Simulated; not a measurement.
# Y2BaNiO5, a composed functional: a self-consistent calculation at fixed positions

Program: an electronic-structure code (development build), plane waves with its own PAW datasets. The cell is a slab in vacuum. It was generated, and needn't be a real material.

## Input

Lengths are in Å, energies in eV and positions fractional. Keys for the starting density, mixing and convergence are left out.

```yaml
crystal:
  lattice:
    - [3.708882, 0.0, 0.0]
    - [-0.005336, -5.6712, 0.0]
    - [0.0, 0.0, 21.06023016]
  atoms:
    - { symbol: "Y", position: [0.581952, 0.070722, 0.56631492] }
    - { symbol: "Y", position: [0.071036, 0.570103, 0.52003073] }
    - { symbol: Ba, position: [0.066137, 0.058926, 0.40884552] }
    - { symbol: Ni, position: [0.56513, 0.575208, 0.40360433] }
    - { symbol: O, position: [0.601329, 0.341541, 0.48557493] }
    - { symbol: O, position: [0.560804, 0.822917, 0.48460958] }
    - { symbol: O, position: [0.081617, 0.324593, 0.58819791] }
    - { symbol: O, position: [0.082755, 0.828435, 0.59639567] }
    - { symbol: O, position: [0.0765, 0.574425, 0.40721877] }
kpoints:
  mp_grid: { grid: [5, 3, 1], shift: [0.5, 0.0, 0.0] }
magnetization:
  spin_polarized: false
scf:
  occupations: { method: fermi_dirac, width: 0.0166 }
  lower_state_search: "off"
hamiltonian:
  pseudopotentials: { kind: paw }
  xc: { exchange: { b88: 0.14, rpbe: 0.86 }, correlation: lyp }
efield:
  axis: 3
  dipole_correction: true
basis:
  ecutwfc: 420
```

## Result

- Free energy: -22370.2364 eV per cell, -2485.5818 eV per atom (its zero depends on the PAW datasets)
- Energy extrapolated to zero smearing: -22370.2303 eV per cell
- Valence electrons: 80
- k-points at the start of the run: 8
- Spin: not polarised

Electrons near each atom are the smooth valence density's integral over a sphere (radii in Å: Y 1.40, Ba 1.40, Ni 1.38, O 0.95). The spheres may overlap, only waves up to 11 Å⁻¹ are summed, and the values aren't ionic charges.

| Atom | Electrons |
|---|---|
| Y 1 | 8.91 |
| Y 2 | 9.31 |
| Ba 3 | 7.37 |
| Ni 4 | 17.96 |
| O 5 | 5.69 |
| O 6 | 5.69 |
| O 7 | 5.66 |
| O 8 | 5.59 |
| O 9 | 5.70 |

Long-wave Fourier components of the smooth valence density, as its integral over the cell times exp(-iG·r), in electrons:

| h k l | d, Å | Re | Im |
|---|---|---|---|
| 0 0 1 | 21.060 | -70.3 | -7.48 |
| 0 0 2 | 10.530 | 45.2 | 11.2 |
| 0 0 3 | 7.020 | -14.4 | -9.63 |
| 0 1 0 | 5.671 | -13.8 | 7.85 |
| 0 1 1 | 5.476 | 17.2 | 3.35 |
| 0 1 -1 | 5.476 | 6.86 | -16.5 |
| 0 0 4 | 5.265 | -11.2 | 3.67 |
| 0 1 2 | 4.993 | -15.9 | -12.9 |
| 0 1 -2 | 4.993 | 1.37 | 19.6 |
| 0 1 3 | 4.412 | 10.8 | 17.2 |
| 0 1 -3 | 4.412 | -7.94 | -16.3 |
| 0 0 5 | 4.212 | 24.1 | 3.75 |
| 0 1 4 | 3.859 | -3.82 | -14.6 |
| 0 1 -4 | 3.859 | 10.5 | 8.26 |

This state isn't known to be the ground state.
